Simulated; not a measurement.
# Cr2O2Br2, a composed functional: a self-consistent calculation at fixed positions

Program: an electronic-structure code (development build), plane waves with its own PAW datasets. The cell matches entry 1534386 of the Crystallography Open Database, at 0.991 times its volume per atom.

## Input

Lengths are in Å, energies in eV and positions fractional. Keys for the starting density, mixing and convergence are left out.

```yaml
crystal:
  lattice:
    - [3.851296, 0.0, 0.0]
    - [0.0, 3.222208, 0.0]
    - [0.0, 0.0, 8.334672]
  atoms:
    - { symbol: Cr, position: [0.25, 0.25, 0.102], spin: 3.0 }
    - { symbol: Cr, position: [0.75, 0.75, 0.898], spin: 3.0 }
    - { symbol: O, position: [0.25, 0.75, 0.965], spin: 0.0 }
    - { symbol: O, position: [0.75, 0.25, 0.035], spin: 0.0 }
    - { symbol: Br, position: [0.25, 0.75, 0.32], spin: 0.0 }
    - { symbol: Br, position: [0.75, 0.25, 0.68], spin: 0.0 }
kpoints:
  mp_grid: { grid: [3, 3, 1], shift: [0, 0, 0] }
magnetization:
  spin_polarized: true
scf:
  occupations: { method: cold, width: 0.023 }
hamiltonian:
  pseudopotentials: { kind: paw }
  xc:
    exchange: pbe
    correlation: pbe
    exx: { coeff: 0.165, omega: 0.259 }
basis:
  ecutwfc: 420
```

## Result

The hybrid ran on the mesh above. Its free energy and density were then corrected to a 5×6×2 mesh, by adding the change that a PBE run showed between the two meshes.

- Free energy: -13461.7446 eV per cell, -2243.6241 eV per atom (its zero depends on the PAW datasets)
- Valence electrons: 54
- k-points at the start of the run: 4
- Spin: collinear
- Total spin moment of the cell: about 6.0 μB

Electrons near each atom are the smooth valence density's integral over a sphere (radii in Å: Cr 1.40, O 0.95, Br 1.40). The spheres may overlap, only waves up to 11 Å⁻¹ are summed, and the values aren't ionic charges. The spin moments are the program's own, from other spheres that don't overlap.

| Atom | Electrons | Spin moment, μB |
|---|---|---|
| Cr 1 | 13.86 | 2.44 |
| Cr 2 | 13.86 | 2.44 |
| O 3 | 5.80 | 0.01 |
| O 4 | 5.80 | 0.01 |
| Br 5 | 6.21 | -0.01 |
| Br 6 | 6.21 | -0.01 |

Long-wave Fourier components of the smooth valence density, as its integral over the cell times exp(-iG·r), in electrons:

| h k l | d, Å | Re | Im |
|---|---|---|---|
| 0 0 1 | 8.335 | 26.9 | 0.00 |
| 0 0 2 | 4.167 | 9.88 | 0.00 |
| 1 0 1 | 3.496 | -16.5 | 0.00 |
| 1 0 -1 | 3.496 | 16.5 | 0.00 |
| 0 1 1 | 3.005 | -7.81 | 0.00 |
| 0 1 -1 | 3.005 | 7.81 | 0.00 |
| 1 0 2 | 2.828 | -9.65 | 0.00 |
| 1 0 -2 | 2.828 | 9.65 | 0.00 |
| 0 0 3 | 2.778 | 5.41 | 0.00 |
| 0 1 2 | 2.549 | -22.3 | 0.00 |
| 0 1 -2 | 2.549 | 22.3 | 0.00 |
| 1 1 0 | 2.471 | -4.79 | 0.00 |
| 1 -1 0 | 2.471 | 4.79 | 0.00 |
| 1 1 1 | 2.369 | -6.57 | 0.00 |

This state isn't known to be the ground state.
